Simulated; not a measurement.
# Ni3S2Pb2, a composed functional: a self-consistent calculation at fixed positions

Program: an electronic-structure code (development build), plane waves with its own PAW datasets. The cell is a known structure type with other elements put in, at an estimated volume. It was generated, and needn't be a real material.

## Input

Lengths are in Å, energies in eV and positions fractional. Keys for the starting density, mixing and convergence are left out.

```yaml
crystal:
  lattice:
    - [2.71444144, 4.70154612, 0.0]
    - [-2.71444144, 4.70154612, 0.0]
    - [0.0, -3.13436408, 4.60276354]
  atoms:
    - { symbol: Ni, position: [0.0, 0.0, 0.5] }
    - { symbol: Ni, position: [0.5, 0.0, 0.5] }
    - { symbol: Ni, position: [0.0, 0.5, 0.5] }
    - { symbol: S, position: [0.2809, 0.2809, 0.8427] }
    - { symbol: S, position: [0.7191, 0.7191, 0.1573] }
    - { symbol: Pb, position: [0.5, 0.5, 0.5] }
    - { symbol: Pb, position: [0.0, 0.0, 0.0] }
kpoints:
  mp_grid: { grid: [4, 4, 4], shift: [0.0, 0.0, 0.0] }
magnetization:
  spin_polarized: false
scf:
  occupations: { method: fermi_dirac, width: 0.1063 }
  lower_state_search: "off"
hamiltonian:
  pseudopotentials: { kind: paw }
  xc: { exchange: r2scan, correlation: pbesol }
basis:
  ecutwfc: 500
```

## Result

- Free energy: -43239.9979 eV per cell, -6177.1426 eV per atom (its zero depends on the PAW datasets)
- Energy extrapolated to zero smearing: -43239.9369 eV per cell
- Valence electrons: 94
- k-points at the start of the run: 13
- Spin: not polarised

Electrons near each atom are the smooth valence density's integral over a sphere (radii in Å: Ni 1.38, S 1.32, Pb 1.40). The spheres may overlap, only waves up to 11 Å⁻¹ are summed, and the values aren't ionic charges.

| Atom | Electrons |
|---|---|
| Ni 1 | 17.98 |
| Ni 2 | 17.98 |
| Ni 3 | 17.98 |
| S 4 | 5.55 |
| S 5 | 5.55 |
| Pb 6 | 12.10 |
| Pb 7 | 12.00 |

Long-wave Fourier components of the smooth valence density, as its integral over the cell times exp(-iG·r), in electrons:

| h k l | d, Å | Re | Im |
|---|---|---|---|
| 0 0 1 | 4.603 | -42.9 | 0.00 |
| 1 0 0 | 4.451 | 14.1 | 0.00 |
| 1 1 -1 | 4.451 | 14.1 | 0.00 |
| 0 1 0 | 4.451 | 14.1 | 0.00 |
| 1 0 -1 | 3.886 | -3.28 | 0.00 |
| 0 1 -1 | 3.886 | -3.28 | 0.00 |
| 1 1 0 | 3.886 | -3.28 | 0.00 |
| 0 1 1 | 2.783 | 3.86 | 0.00 |
| 1 0 1 | 2.783 | 3.86 | 0.00 |
| 1 1 -2 | 2.783 | 3.86 | 0.00 |
| 2 1 -1 | 2.714 | 4.68 | 0.00 |
| 1 2 -1 | 2.714 | 4.68 | 0.00 |
| 1 -1 0 | 2.714 | 4.68 | 0.00 |
| 0 1 -2 | 2.381 | 9.18 | 0.00 |

This state isn't known to be the ground state.
